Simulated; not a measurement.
# Te4O8, r2SCAN: a self-consistent calculation at fixed positions

Program: an electronic-structure code (development build), plane waves with its own PAW datasets. The cell is a known structure type with other elements put in, at an estimated volume. It was generated, and needn't be a real material.

## Input

Lengths are in Å, energies in eV and positions fractional. Keys for the starting density, mixing and convergence are left out.

```yaml
crystal:
  lattice:
    - [4.964916, 0.0, 0.0]
    - [0.0, 4.964916, 0.0]
    - [0.0, 0.0, 4.964916]
  atoms:
    - { symbol: Te, position: [0.0, 0.0, 0.0] }
    - { symbol: Te, position: [0.5, 0.0, 0.5] }
    - { symbol: Te, position: [0.5, 0.5, 0.0] }
    - { symbol: Te, position: [0.0, 0.5, 0.5] }
    - { symbol: O, position: [0.3473, 0.3473, 0.3473] }
    - { symbol: O, position: [0.1527, 0.6527, 0.8473] }
    - { symbol: O, position: [0.8473, 0.1527, 0.6527] }
    - { symbol: O, position: [0.6527, 0.8473, 0.1527] }
    - { symbol: O, position: [0.6527, 0.6527, 0.6527] }
    - { symbol: O, position: [0.8473, 0.3473, 0.1527] }
    - { symbol: O, position: [0.1527, 0.8473, 0.3473] }
    - { symbol: O, position: [0.3473, 0.1527, 0.8473] }
kpoints:
  mp_grid: { grid: [4, 4, 4], shift: [0.0, 0.0, 0.0] }
magnetization:
  spin_polarized: false
scf:
  occupations: { method: fermi_dirac }
  lower_state_search: "off"
hamiltonian:
  pseudopotentials: { kind: paw }
  xc: r2scan
basis:
  ecutwfc: 500
```

## Result

- Free energy: -32509.4765 eV per cell, -2709.1230 eV per atom (its zero depends on the PAW datasets)
- Energy extrapolated to zero smearing: -32509.4762 eV per cell
- Valence electrons: 112
- k-points at the start of the run: 11
- Spin: not polarised

Electrons near each atom are the smooth valence density's integral over a sphere (radii in Å: Te 1.40, O 0.95). The spheres may overlap, only waves up to 11 Å⁻¹ are summed, and the values aren't ionic charges.

| Atom | Electrons |
|---|---|
| Te 1 | 14.72 |
| Te 2 | 14.72 |
| Te 3 | 14.72 |
| Te 4 | 14.72 |
| O 5 | 5.92 |
| O 6 | 5.92 |
| O 7 | 5.92 |
| O 8 | 5.92 |
| O 9 | 5.92 |
| O 10 | 5.92 |
| O 11 | 5.92 |
| O 12 | 5.92 |

Long-wave Fourier components of the smooth valence density, as its integral over the cell times exp(-iG·r), in electrons:

| h k l | d, Å | Re | Im |
|---|---|---|---|
| 1 1 1 | 2.866 | 28.9 | 0.00 |
| 1 1 -1 | 2.866 | 28.9 | 0.00 |
| 1 -1 1 | 2.866 | 28.9 | 0.00 |
| 1 -1 -1 | 2.866 | 28.9 | 0.00 |
| 0 0 2 | 2.482 | 20.5 | 0.00 |
| 0 2 0 | 2.482 | 20.5 | 0.00 |
| 2 0 0 | 2.482 | 20.5 | 0.00 |
| 0 2 1 | 2.220 | 21.6 | 0.00 |
| 0 2 -1 | 2.220 | -21.6 | 0.00 |
| 1 0 2 | 2.220 | 21.6 | 0.00 |
| 1 0 -2 | 2.220 | -21.6 | 0.00 |
| 2 1 0 | 2.220 | 21.6 | 0.00 |
| 2 -1 0 | 2.220 | -21.6 | 0.00 |
| 1 1 2 | 2.027 | -11.2 | 0.00 |

This state isn't known to be the ground state.
